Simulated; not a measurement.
# P2Br2, a composed functional: a self-consistent calculation at fixed positions

Program: an electronic-structure code (development build), plane waves with its own PAW datasets. The cell is a known structure type with other elements put in, at an estimated volume. It was generated, and needn't be a real material.

## Input

Lengths are in Å, energies in eV and positions fractional. Keys for the starting density, mixing and convergence are left out.

```yaml
crystal:
  lattice:
    - [3.871707, 0.0, 0.0]
    - [-1.935854, 3.353001, 0.0]
    - [-1.935854, 1.117667, 8.680972]
  atoms:
    - { symbol: P, position: [0.22101, 0.77899, 0.66303] }
    - { symbol: P, position: [0.77899, 0.22101, 0.33697] }
    - { symbol: Br, position: [0.3843, 0.6157, 0.1529] }
    - { symbol: Br, position: [0.6157, 0.3843, 0.8471] }
kpoints:
  mp_grid: { grid: [5, 5, 2], shift: [0.5, 0.5, 0.5] }
magnetization:
  spin_polarized: false
scf:
  occupations: { method: fermi_dirac }
  lower_state_search: "off"
hamiltonian:
  pseudopotentials: { kind: paw }
  xc: { exchange: { rpbe: 0.14, rpw86: 0.86 }, correlation: vwn5 }
basis:
  ecutwfc: 420
```

## Result

- Free energy: -7270.0621 eV per cell, -1817.5155 eV per atom (its zero depends on the PAW datasets)
- Energy extrapolated to zero smearing: -7269.9895 eV per cell
- Valence electrons: 24
- k-points at the start of the run: 15
- Spin: not polarised

Electrons near each atom are the smooth valence density's integral over a sphere (radii in Å: P 1.39, Br 1.40). The spheres may overlap, only waves up to 11 Å⁻¹ are summed, and the values aren't ionic charges.

| Atom | Electrons |
|---|---|
| P 1 | 3.83 |
| P 2 | 3.83 |
| Br 3 | 5.98 |
| Br 4 | 5.98 |

Long-wave Fourier components of the smooth valence density, as its integral over the cell times exp(-iG·r), in electrons:

| h k l | d, Å | Re | Im |
|---|---|---|---|
| 0 0 1 | 8.681 | 2.62 | 0.00 |
| 0 0 2 | 4.340 | -5.68 | 0.00 |
| 0 1 0 | 3.325 | -4.26 | 0.00 |
| 1 -1 -1 | 3.325 | -4.25 | 0.00 |
| 1 0 0 | 3.325 | -4.26 | 0.00 |
| 0 1 1 | 3.247 | -2.88 | 0.00 |
| 1 -1 0 | 3.247 | -2.88 | 0.00 |
| 1 0 -1 | 3.247 | -2.88 | 0.00 |
| 0 1 -1 | 2.981 | -3.06 | 0.00 |
| 1 0 1 | 2.981 | -3.06 | 0.00 |
| 1 -1 -2 | 2.981 | -3.06 | 0.00 |
| 0 0 3 | 2.894 | -2.09 | 0.00 |
| 0 1 2 | 2.819 | 6.71 | 0.00 |
| 1 0 -2 | 2.819 | 6.71 | 0.00 |

This state isn't known to be the ground state.
